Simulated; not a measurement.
# TiNaSe2, PBE +U with spin-orbit coupling: a self-consistent calculation at fixed positions

Program: an electronic-structure code (development build), plane waves with its own PAW datasets. The cell is a crystal's, with a point defect. It was generated, and needn't be a real material.

## Input

Lengths are in Å, energies in eV and positions fractional. Keys for the starting density, mixing and convergence are left out.

```yaml
crystal:
  lattice:
    - [4.007107, -3.1e-05, -0.002602]
    - [-2.003581, 3.470505, 0.001832]
    - [-0.004406, -2.312613, 6.765895]
  atoms:
    - { symbol: Ti, position: [0.50138, 0.010247, 0.50121], spin: 1, spin_axis: [1.0, -1.0e-05, -0.00065] }
    - { symbol: Na, position: [0.99323, 0.996548, 0.996157] }
    - { symbol: Se, position: [0.243035, 0.494411, 0.725703] }
    - { symbol: Se, position: [0.755744, 0.501638, 0.27298] }
kpoints:
  mp_grid: { grid: [5, 6, 3], shift: [0.0, 0.0, 0.5] }
magnetization:
  noncollinear: true
  spin_orbit: true
scf:
  occupations: { method: fermi_dirac }
hamiltonian:
  pseudopotentials: { kind: paw_fr }
  xc: pbe
  hubbard:
    projectors: all-electron-ortho-atomic
    sites: [{ species: Ti, l: d, u: 4.39, j: 0.66 }]
basis:
  ecutwfc: 420
```

## Result

- Free energy: -14926.8789 eV per cell, -3731.7197 eV per atom (its zero depends on the PAW datasets)
- Energy extrapolated to zero smearing: -14926.8788 eV per cell
- Valence electrons: 53
- k-points at the start of the run: 90
- Spin: spinor wavefunctions
- Total spin moment of the cell: about (-0.1, 0.0, -0.1) μB

Electrons near each atom are the smooth valence density's integral over a sphere (radii in Å: Ti 1.40, Na 1.40, Se 1.40). The spheres may overlap, only waves up to 11 Å⁻¹ are summed, and the values aren't ionic charges. The spin moments are the program's own, under a smooth weight round each atom that overlaps its neighbours', so an atom can show some of a neighbour's spin and they needn't add up to the total.

| Atom | Electrons | Spin moment (x, y, z), μB |
|---|---|---|
| Ti 1 | 10.44 | -0.05, -0.01, -0.06 |
| Na 2 | 8.25 | 0.00, 0.00, 0.00 |
| Se 3 | 15.08 | 0.00, 0.00, 0.00 |
| Se 4 | 15.06 | 0.00, 0.00, 0.00 |

Eigenvalues of the Hubbard occupation matrices (spin and orbital together):

- Ti 1 3d: 0.04 0.06 0.06 0.06 0.06 0.22 0.23 0.31 0.33 0.99

Long-wave Fourier components of the smooth valence density, as its integral over the cell times exp(-iG·r), in electrons:

| h k l | d, Å | Re | Im |
|---|---|---|---|
| 0 0 1 | 6.766 | -6.63 | 0.26 |
| 1 -1 0 | 3.421 | -1.28 | -0.28 |
| 0 1 -1 | 3.421 | 2.10 | 0.46 |
| 1 0 0 | 3.420 | 0.05 | 0.37 |
| 0 0 2 | 3.383 | -7.74 | 0.03 |
| 1 0 -1 | 3.285 | -8.48 | 0.12 |
| 0 1 0 | 3.284 | -8.63 | -0.64 |
| 1 -1 1 | 3.282 | -8.30 | 0.79 |
| 1 -1 -1 | 2.866 | 34.3 | 0.15 |
| 0 1 -2 | 2.864 | 33.8 | -0.43 |
| 1 0 1 | 2.863 | 34.2 | 0.49 |
| 1 0 -2 | 2.639 | 4.92 | -0.10 |
| 0 1 1 | 2.638 | 3.25 | 0.82 |
| 1 -1 2 | 2.636 | 5.98 | 0.16 |

This state isn't known to be the ground state.
